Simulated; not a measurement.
# O6H6Y2Ca3Se3, PBEsol: a self-consistent calculation at fixed positions

Program: an electronic-structure code (development build), plane waves with its own PAW datasets. The cell is a stack of two films. It was generated, and needn't be a real material.

## Input

Lengths are in Å, energies in eV and positions fractional. Keys for the starting density, mixing and convergence are left out.

```yaml
crystal:
  lattice:
    - [3.810361, -0.233659, 0.029055]
    - [-0.314751, 5.065468, 0.123183]
    - [0.106747, 0.335968, 14.098494]
  atoms:
    - { symbol: O, position: [0.179438, 0.477495, 0.124328] }
    - { symbol: O, position: [0.681761, 0.150466, 0.15885] }
    - { symbol: O, position: [0.185917, 0.918711, 0.029974] }
    - { symbol: O, position: [0.690986, 0.519262, 0.272518] }
    - { symbol: O, position: [0.183345, 0.867308, 0.249273] }
    - { symbol: O, position: [0.688051, 0.123749, 0.369498] }
    - { symbol: H, position: [0.191105, 0.439163, 0.061076] }
    - { symbol: H, position: [0.681332, 0.258285, 0.102327] }
    - { symbol: H, position: [0.183991, 0.055155, 0.049751] }
    - { symbol: H, position: [0.701186, 0.575065, 0.341974] }
    - { symbol: H, position: [0.179064, 0.77154, 0.305903] }
    - { symbol: H, position: [0.695883, 0.952102, 0.352572] }
    - { symbol: "Y", position: [0.180143, 0.247722, 0.271518] }
    - { symbol: "Y", position: [0.672909, 0.764565, 0.135493] }
    - { symbol: Ca, position: [0.88042, 0.615376, 0.495505] }
    - { symbol: Ca, position: [0.356918, 0.107569, 0.692734] }
    - { symbol: Ca, position: [0.887913, 0.583719, 0.87641] }
    - { symbol: Se, position: [0.391058, 0.114067, 0.490914] }
    - { symbol: Se, position: [0.922809, 0.599123, 0.689373] }
    - { symbol: Se, position: [0.39412, 0.106241, 0.877778] }
kpoints:
  mp_grid: { grid: [5, 4, 2], shift: [0.5, 0.0, 0.0] }
magnetization:
  spin_polarized: false
scf:
  occupations: { method: gaussian, width: 0.1335 }
  lower_state_search: "off"
hamiltonian:
  pseudopotentials: { kind: paw }
  xc: pbesol
basis:
  ecutwfc: 420
```

## Result

- Free energy: -32714.5190 eV per cell, -1635.7259 eV per atom (its zero depends on the PAW datasets)
- Energy extrapolated to zero smearing: -32714.5093 eV per cell
- Valence electrons: 142
- k-points at the start of the run: 22
- Spin: not polarised

Electrons near each atom are the smooth valence density's integral over a sphere (radii in Å: O 0.95, H 0.66, Y 1.40, Ca 1.40, Se 1.40). The spheres may overlap, only waves up to 11 Å⁻¹ are summed, and the values aren't ionic charges.

| Atom | Electrons |
|---|---|
| O 1 | 5.93 |
| O 2 | 5.96 |
| O 3 | 6.03 |
| O 4 | 5.85 |
| O 5 | 6.00 |
| O 6 | 5.93 |
| H 7 | 1.18 |
| H 8 | 1.12 |
| H 9 | 1.81 |
| H 10 | 0.93 |
| H 11 | 1.22 |
| H 12 | 1.21 |
| Y 13 | 9.22 |
| Y 14 | 9.15 |
| Ca 15 | 8.46 |
| Ca 16 | 8.52 |
| Ca 17 | 8.46 |
| Se 18 | 15.12 |
| Se 19 | 15.12 |
| Se 20 | 15.06 |

Long-wave Fourier components of the smooth valence density, as its integral over the cell times exp(-iG·r), in electrons:

| h k l | d, Å | Re | Im |
|---|---|---|---|
| 0 0 1 | 14.084 | -1.31 | -8.33 |
| 0 0 2 | 7.042 | -11.8 | -2.63 |
| 0 1 0 | 5.032 | 9.55 | -7.19 |
| 0 1 1 | 4.815 | -1.55 | 1.97 |
| 0 0 3 | 4.695 | -15.4 | 3.73 |
| 0 1 -1 | 4.666 | 5.00 | 9.83 |
| 0 1 2 | 4.194 | 27.2 | 9.64 |
| 0 1 -2 | 4.001 | -1.99 | -12.8 |
| 1 0 0 | 3.788 | -2.39 | -6.28 |
| 1 0 1 | 3.676 | 4.11 | -1.14 |
| 1 0 -1 | 3.640 | -2.88 | -9.24 |
| 0 0 4 | 3.521 | -1.11 | 15.1 |
| 0 1 3 | 3.521 | -1.29 | 7.62 |
| 1 0 2 | 3.364 | -6.28 | -16.2 |

This state isn't known to be the ground state.
